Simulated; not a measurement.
# Ge2Ag2La2, PBE: a self-consistent calculation at fixed positions

Program: an electronic-structure code (development build), plane waves with its own PAW datasets. The cell is a slab in vacuum. It was generated, and needn't be a real material.

## Input

Lengths are in Å, energies in eV and positions fractional. Keys for the starting density, mixing and convergence are left out.

```yaml
crystal:
  lattice:
    - [4.465154, 0.0, 0.0]
    - [2.288845, -4.003182, 0.0]
    - [0.0, 0.0, 17.093522]
  atoms:
    - { symbol: Ge, position: [0.292168, 0.297126, 0.282318] }
    - { symbol: Ge, position: [0.648857, 0.648667, 0.042851] }
    - { symbol: Ag, position: [0.359118, 0.361699, 0.06099] }
    - { symbol: Ag, position: [0.648608, 0.649194, 0.310921] }
    - { symbol: La, position: [0.918443, 0.044822, 0.180504] }
    - { symbol: La, position: [0.949486, 0.042492, 0.410189] }
kpoints:
  mp_grid: { grid: [5, 5, 1], shift: [0.0, 0.5, 0.0] }
magnetization:
  spin_polarized: false
scf:
  occupations: { method: fermi_dirac }
  lower_state_search: "off"
hamiltonian:
  pseudopotentials: { kind: paw }
  xc: pbe
basis:
  ecutwfc: 420
```

## Result

- Free energy: -36271.2690 eV per cell, -6045.2115 eV per atom (its zero depends on the PAW datasets)
- Energy extrapolated to zero smearing: -36271.1524 eV per cell
- Valence electrons: 88
- k-points at the start of the run: 13
- Spin: not polarised

Electrons near each atom are the smooth valence density's integral over a sphere (radii in Å: Ge 1.40, Ag 1.40, La 1.40). The spheres may overlap, only waves up to 11 Å⁻¹ are summed, and the values aren't ionic charges.

| Atom | Electrons |
|---|---|
| Ge 1 | 13.02 |
| Ge 2 | 12.83 |
| Ag 3 | 18.16 |
| Ag 4 | 18.22 |
| La 5 | 8.18 |
| La 6 | 8.18 |

Long-wave Fourier components of the smooth valence density, as the integral over the cell of the density times exp(-iG·r), in electrons:

| h k l | d, Å | Re | Im |
|---|---|---|---|
| 0 0 1 | 17.093 | 16.5 | -56.9 |
| 0 0 2 | 8.547 | -2.99 | -0.14 |
| 0 0 3 | 5.698 | 31.3 | -13.1 |
| 0 0 4 | 4.273 | 9.01 | -37.8 |
| 0 1 0 | 4.003 | -17.0 | -4.32 |
| 1 1 0 | 3.923 | -8.37 | -2.64 |
| 0 1 1 | 3.898 | -16.9 | 4.93 |
| 0 1 -1 | 3.898 | -9.88 | -12.3 |
| 1 0 0 | 3.876 | -17.2 | 3.23 |
| 1 1 1 | 3.824 | -7.67 | 14.7 |
| 1 1 -1 | 3.824 | -1.01 | 0.68 |
| 1 0 1 | 3.780 | -11.1 | 4.29 |
| 1 0 -1 | 3.780 | -15.2 | -13.4 |
| 0 1 2 | 3.625 | -11.1 | 4.46 |

This state isn't known to be the ground state.
